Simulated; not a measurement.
# Ni3S4Sb4, PBE: a self-consistent calculation at fixed positions

Program: an electronic-structure code (development build), plane waves with its own PAW datasets. The cell is a crystal's, with a point defect. It was generated, and needn't be a real material.

## Input

Lengths are in Å, energies in eV and positions fractional. Keys for the starting density, mixing and convergence are left out.

```yaml
crystal:
  lattice:
    - [6.019389, -0.05665, -0.006807]
    - [-0.05665, 6.127207, -0.012434]
    - [-0.006807, -0.012434, 5.95516]
  atoms:
    - { symbol: Ni, position: [0.970243, 0.985891, 0.924197] }
    - { symbol: Ni, position: [0.545445, 0.017313, 0.48466] }
    - { symbol: Ni, position: [0.512513, 0.510432, 0.98392] }
    - { symbol: S, position: [0.411966, 0.405688, 0.419394] }
    - { symbol: S, position: [0.126475, 0.592016, 0.93802] }
    - { symbol: S, position: [0.933918, 0.159705, 0.587559] }
    - { symbol: S, position: [0.567226, 0.888685, 0.098308] }
    - { symbol: Sb, position: [0.624469, 0.658726, 0.593327] }
    - { symbol: Sb, position: [0.889535, 0.37052, 0.120489] }
    - { symbol: Sb, position: [0.175089, 0.857736, 0.384292] }
    - { symbol: Sb, position: [0.370088, 0.098377, 0.83903] }
kpoints:
  mp_grid: { grid: [3, 3, 3], shift: [0.0, 0.5, 0.0] }
magnetization:
  spin_polarized: false
scf:
  occupations: { method: fermi_dirac }
  lower_state_search: "off"
hamiltonian:
  pseudopotentials: { kind: paw }
  xc: pbe
basis:
  ecutwfc: 420
```

## Result

- Free energy: -47064.8478 eV per cell, -4278.6225 eV per atom (its zero depends on the PAW datasets)
- Energy extrapolated to zero smearing: -47064.7717 eV per cell
- Valence electrons: 138
- k-points at the start of the run: 14
- Spin: not polarised

Electrons near each atom are the smooth valence density's integral over a sphere (radii in Å: Ni 1.38, S 1.32, Sb 1.40). The spheres may overlap, only waves up to 11 Å⁻¹ are summed, and the values aren't ionic charges.

| Atom | Electrons |
|---|---|
| Ni 1 | 17.53 |
| Ni 2 | 17.95 |
| Ni 3 | 17.60 |
| S 4 | 5.40 |
| S 5 | 5.45 |
| S 6 | 5.27 |
| S 7 | 5.42 |
| Sb 8 | 13.29 |
| Sb 9 | 13.18 |
| Sb 10 | 12.97 |
| Sb 11 | 13.22 |

Long-wave Fourier components of the smooth valence density, as its integral over the cell times exp(-iG·r), in electrons:

| h k l | d, Å | Re | Im |
|---|---|---|---|
| 0 1 0 | 6.126 | 17.4 | 3.66 |
| 1 0 0 | 6.019 | -19.1 | 3.51 |
| 0 0 1 | 5.955 | 10.7 | 7.61 |
| 1 -1 0 | 4.334 | 8.38 | -5.22 |
| 0 1 -1 | 4.279 | -18.4 | -19.5 |
| 0 1 1 | 4.261 | -16.5 | -2.15 |
| 1 1 0 | 4.254 | 13.2 | -14.3 |
| 1 0 -1 | 4.238 | 17.4 | 6.85 |
| 1 0 1 | 4.228 | 17.3 | -6.16 |
| 1 -1 1 | 3.506 | 22.6 | 20.9 |
| 1 -1 -1 | 3.502 | 20.0 | -21.9 |
| 1 1 -1 | 3.469 | 24.0 | 2.30 |
| 1 1 1 | 3.454 | 20.9 | -5.57 |
| 0 2 0 | 3.063 | 39.0 | -1.02 |

This state isn't known to be the ground state.
